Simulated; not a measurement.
# Cs2Cl6Re, PBE: a self-consistent calculation at fixed positions

Program: an electronic-structure code (development build), plane waves with its own PAW datasets. The cell matches entry 1539495 of the Crystallography Open Database, at 0.993 times its volume per atom.

## Input

Lengths are in Å, energies in eV and positions fractional. Keys for the starting density, mixing and convergence are left out.

```yaml
crystal:
  lattice:
    - [0.0, 5.115292, 5.115292]
    - [5.115292, 0.0, 5.115292]
    - [5.115292, 5.115292, 0.0]
  atoms:
    - { symbol: Cs, position: [0.25, 0.25, 0.25] }
    - { symbol: Cs, position: [0.75, 0.75, 0.75] }
    - { symbol: Cl, position: [0.7698, 0.2302, 0.2302] }
    - { symbol: Cl, position: [0.2302, 0.7698, 0.2302] }
    - { symbol: Cl, position: [0.2302, 0.7698, 0.7698] }
    - { symbol: Cl, position: [0.7698, 0.2302, 0.7698] }
    - { symbol: Cl, position: [0.2302, 0.2302, 0.7698] }
    - { symbol: Cl, position: [0.7698, 0.7698, 0.2302] }
    - { symbol: Re, position: [0.0, 0.0, 0.0] }
kpoints:
  mp_grid: { grid: [3, 3, 3], shift: [0.0, 0.0, 0.0] }
magnetization:
  spin_polarized: false
scf:
  occupations: { method: fermi_dirac }
  lower_state_search: "off"
hamiltonian:
  pseudopotentials: { kind: paw }
  xc: pbe
basis:
  ecutwfc: 420
```

## Result

- Free energy: -28698.0324 eV per cell, -3188.6703 eV per atom (its zero depends on the PAW datasets)
- Energy extrapolated to zero smearing: -28697.8549 eV per cell
- Valence electrons: 75
- k-points at the start of the run: 4
- Spin: not polarised

Electrons near each atom are the smooth valence density's integral over a sphere (radii in Å: Cs 1.40, Cl 1.28, Re 1.40). The spheres may overlap, only waves up to 11 Å⁻¹ are summed, and the values aren't ionic charges.

| Atom | Electrons |
|---|---|
| Cs 1 | 6.69 |
| Cs 2 | 6.69 |
| Cl 3 | 6.26 |
| Cl 4 | 6.26 |
| Cl 5 | 6.26 |
| Cl 6 | 6.26 |
| Cl 7 | 6.26 |
| Cl 8 | 6.26 |
| Re 9 | 13.66 |

Long-wave Fourier components of the smooth valence density, as its integral over the cell times exp(-iG·r), in electrons:

| h k l | d, Å | Re | Im |
|---|---|---|---|
| 0 0 1 | 5.907 | 16.9 | 0.00 |
| 0 1 0 | 5.907 | 16.9 | 0.00 |
| 1 0 0 | 5.907 | 16.9 | 0.00 |
| 1 1 1 | 5.907 | 16.9 | 0.00 |
| 0 1 1 | 5.115 | 11.4 | 0.00 |
| 1 0 1 | 5.115 | 11.4 | 0.00 |
| 1 1 0 | 5.115 | 11.4 | 0.00 |
| 1 2 1 | 3.617 | 9.54 | 0.00 |
| 2 1 1 | 3.617 | 9.54 | 0.00 |
| 0 1 -1 | 3.617 | 9.54 | 0.00 |
| 1 0 -1 | 3.617 | 9.54 | 0.00 |
| 1 1 2 | 3.617 | 9.54 | 0.00 |
| 1 -1 0 | 3.617 | 9.54 | 0.00 |
| 0 1 2 | 3.085 | 7.47 | 0.00 |

This state isn't known to be the ground state.
